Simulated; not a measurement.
# ReO6CuSr2, PBEsol +U: a self-consistent calculation at fixed positions

Program: an electronic-structure code (development build), plane waves with its own PAW datasets. The cell is a known structure type with other elements put in, at an estimated volume. It was generated, and needn't be a real material.

## Input

Lengths are in Å, energies in eV and positions fractional. Keys for the starting density, mixing and convergence are left out.

```yaml
crystal:
  lattice:
    - [0.0, 3.94298, 3.94298]
    - [3.94298, 0.0, 3.94298]
    - [3.94298, 3.94298, 0.0]
  atoms:
    - { symbol: Re, position: [0.0, 0.0, 0.0], spin: 2.0 }
    - { symbol: O, position: [0.75, 0.25, 0.25], spin: 0.0 }
    - { symbol: O, position: [0.25, 0.75, 0.25], spin: 0.0 }
    - { symbol: O, position: [0.25, 0.75, 0.75], spin: 0.0 }
    - { symbol: O, position: [0.75, 0.25, 0.75], spin: 0.0 }
    - { symbol: O, position: [0.25, 0.25, 0.75], spin: 0.0 }
    - { symbol: O, position: [0.75, 0.75, 0.25], spin: 0.0 }
    - { symbol: Cu, position: [0.5, 0.5, 0.5], spin: 1.0 }
    - { symbol: Sr, position: [0.25, 0.25, 0.25], spin: 0.0 }
    - { symbol: Sr, position: [0.75, 0.75, 0.75], spin: 0.0 }
kpoints:
  mp_grid: { grid: [4, 4, 4], shift: [0.0, 0.0, 0.0] }
magnetization:
  spin_polarized: true
scf:
  occupations: { method: fermi_dirac }
hamiltonian:
  pseudopotentials: { kind: paw }
  xc: pbesol
  hubbard:
    projectors: all-electron-ortho-atomic
    sites:
      - { species: Cu, l: d, u_eff: 5.01 }
      - { species: Re, l: d, u_eff: 2.4 }
    double_counting: amf
basis:
  ecutwfc: 420
```

## Result

- Free energy: -27680.7026 eV per cell, -2768.0703 eV per atom (its zero depends on the PAW datasets)
- Energy extrapolated to zero smearing: -27680.6552 eV per cell
- Valence electrons: 90
- k-points at the start of the run: 36 (the crystal's symmetry wasn't imposed)
- Spin: collinear
- Total spin moment of the cell: about 1.9 μB

Electrons near each atom are the smooth valence density's integral over a sphere (radii in Å: Re 1.40, O 0.95, Cu 1.40, Sr 1.40). The spheres may overlap, only waves up to 11 Å⁻¹ are summed, and the values aren't ionic charges. The spin moments are the program's own, from other spheres that don't overlap.

| Atom | Electrons | Spin moment, μB |
|---|---|---|
| Re 1 | 14.29 | 0.43 |
| O 2 | 5.69 | 0.03 |
| O 3 | 5.69 | 0.03 |
| O 4 | 5.69 | 0.03 |
| O 5 | 5.69 | 0.03 |
| O 6 | 5.70 | 0.09 |
| O 7 | 5.70 | 0.09 |
| Cu 8 | 19.31 | 0.83 |
| Sr 9 | 8.02 | 0.00 |
| Sr 10 | 8.02 | 0.00 |

Long-wave Fourier components of the smooth valence density, as its integral over the cell times exp(-iG·r), in electrons:

| h k l | d, Å | Re | Im |
|---|---|---|---|
| 0 0 1 | 4.553 | -5.51 | 0.00 |
| 0 1 0 | 4.553 | -5.52 | 0.00 |
| 1 0 0 | 4.553 | -5.52 | 0.00 |
| 1 1 1 | 4.553 | -5.51 | 0.00 |
| 0 1 1 | 3.943 | 24.1 | 0.00 |
| 1 0 1 | 3.943 | 24.1 | 0.00 |
| 1 1 0 | 3.943 | 24.0 | 0.00 |
| 0 1 -1 | 2.788 | 21.2 | 0.00 |
| 1 0 -1 | 2.788 | 21.2 | 0.00 |
| 1 1 2 | 2.788 | 21.2 | 0.00 |
| 1 2 1 | 2.788 | 21.2 | 0.00 |
| 1 -1 0 | 2.788 | 21.1 | 0.00 |
| 2 1 1 | 2.788 | 21.2 | 0.00 |
| 0 1 2 | 2.378 | -6.68 | 0.00 |

This state isn't known to be the ground state.
